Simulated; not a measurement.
# Sb2Se2Te, r2SCAN: a self-consistent calculation at fixed positions

Program: an electronic-structure code (development build), plane waves with its own PAW datasets. The cell is a crystal's, with a point defect. It was generated, and needn't be a real material.

## Input

Lengths are in Å, energies in eV and positions fractional. Keys for the starting density, mixing and convergence are left out.

```yaml
crystal:
  lattice:
    - [2.045635, 3.422452, -0.075631]
    - [-2.052445, 3.426384, 0.034948]
    - [-0.26212, -2.339105, 10.06527]
  atoms:
    - { symbol: Sb, position: [0.340154, 0.446147, 0.180494] }
    - { symbol: Se, position: [0.617429, 0.559874, 0.79514] }
    - { symbol: Te, position: [0.237634, 0.182283, 0.62892] }
    - { symbol: Sb, position: [0.775218, 0.787928, 0.342086] }
    - { symbol: Se, position: [0.988728, 0.010768, 0.995669] }
kpoints:
  mp_grid: { grid: [5, 5, 2], shift: [0.5, 0.5, 0.5] }
magnetization:
  spin_polarized: false
scf:
  occupations: { method: fermi_dirac }
  lower_state_search: "off"
hamiltonian:
  pseudopotentials: { kind: paw }
  xc: r2scan
basis:
  ecutwfc: 500
```

## Result

- Free energy: -30948.2008 eV per cell, -6189.6402 eV per atom (its zero depends on the PAW datasets)
- Energy extrapolated to zero smearing: -30948.1589 eV per cell
- Valence electrons: 78
- k-points at the start of the run: 25
- Spin: not polarised

Electrons near each atom are the smooth valence density's integral over a sphere (radii in Å: Sb 1.40, Se 1.40, Te 1.40). The spheres may overlap, only waves up to 11 Å⁻¹ are summed, and the values aren't ionic charges.

| Atom | Electrons |
|---|---|
| Sb 1 | 13.07 |
| Se 2 | 14.73 |
| Te 3 | 13.92 |
| Sb 4 | 13.11 |
| Se 5 | 14.85 |

Long-wave Fourier components of the smooth valence density, as the integral over the cell of the density times exp(-iG·r), in electrons:

| h k l | d, Å | Re | Im |
|---|---|---|---|
| 0 0 1 | 10.040 | 7.52 | 1.42 |
| 0 0 2 | 5.020 | -10.9 | -2.84 |
| 0 1 0 | 3.510 | -1.77 | 0.35 |
| 1 0 0 | 3.466 | 0.15 | -0.20 |
| 1 0 -1 | 3.458 | 5.09 | 5.27 |
| 1 1 -1 | 3.407 | -0.16 | -1.75 |
| 0 1 -1 | 3.396 | -7.08 | 0.93 |
| 0 0 3 | 3.347 | 10.9 | 0.96 |
| 1 1 0 | 3.331 | 1.04 | -2.14 |
| 0 1 1 | 3.237 | 8.07 | -0.35 |
| 1 1 -2 | 3.131 | 5.24 | -0.87 |
| 1 0 1 | 3.120 | 5.82 | -2.49 |
| 1 0 -2 | 3.103 | 48.1 | -4.21 |
| 0 1 -2 | 2.986 | 44.2 | -4.88 |

This state isn't known to be the ground state.
